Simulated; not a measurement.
# LiCoO2, PBE: a self-consistent calculation at fixed positions

Program: an electronic-structure code (development build), plane waves with its own PAW datasets. The cell is strained, with displaced atoms. It was generated, and needn't be a real material.

## Input

Lengths are in Å, energies in eV and positions fractional. Keys for the starting density, mixing and convergence are left out.

```yaml
crystal:
  lattice:
    - [1.345871, 2.355928, -0.002701]
    - [-1.362399, 2.365471, 0.006982]
    - [-0.010602, -1.569687, 4.540416]
  atoms:
    - { symbol: Li, position: [0.00628, 0.016034, 0.001095] }
    - { symbol: Co, position: [0.510384, 0.477744, 0.500948] }
    - { symbol: O, position: [0.257259, 0.245576, 0.717812] }
    - { symbol: O, position: [0.75038, 0.785195, 0.284989] }
kpoints:
  mp_grid: { grid: [8, 8, 4], shift: [0.5, 0.0, 0.5] }
magnetization:
  spin_polarized: false
scf:
  occupations: { method: fermi_dirac }
  lower_state_search: "off"
hamiltonian:
  pseudopotentials: { kind: paw }
  xc: pbe
basis:
  ecutwfc: 420
```

## Result

- Free energy: -6466.1853 eV per cell, -1616.5463 eV per atom (its zero depends on the PAW datasets)
- Energy extrapolated to zero smearing: -6466.1850 eV per cell
- Valence electrons: 32
- k-points at the start of the run: 128
- Spin: not polarised

Electrons near each atom are the smooth valence density's integral over a sphere (radii in Å: Li 1.40, Co 1.39, O 0.95). The spheres may overlap, only waves up to 11 Å⁻¹ are summed, and the values aren't ionic charges.

| Atom | Electrons |
|---|---|
| Li 1 | 3.87 |
| Co 2 | 18.90 |
| O 3 | 5.84 |
| O 4 | 5.84 |

Long-wave Fourier components of the smooth valence density, as its integral over the cell times exp(-iG·r), in electrons:

| h k l | d, Å | Re | Im |
|---|---|---|---|
| 0 0 1 | 4.542 | -14.5 | 0.09 |
| 1 1 -1 | 2.325 | -8.36 | -1.16 |
| 0 1 0 | 2.325 | -8.16 | -1.74 |
| 1 0 0 | 2.306 | -9.25 | 0.64 |
| 0 0 2 | 2.271 | 5.73 | -0.03 |
| 1 1 0 | 2.232 | 5.14 | 1.41 |
| 0 1 -1 | 2.222 | 5.02 | 1.99 |
| 1 0 -1 | 2.218 | 5.25 | -0.57 |
| 0 1 1 | 1.944 | 16.2 | 0.51 |
| 1 1 -2 | 1.939 | 16.2 | 0.06 |
| 1 0 1 | 1.925 | 16.3 | -0.91 |
| 1 1 1 | 1.786 | -5.72 | -1.00 |
| 1 0 -2 | 1.781 | -5.06 | 0.41 |
| 0 1 -2 | 1.776 | -5.67 | -1.54 |

This state isn't known to be the ground state.
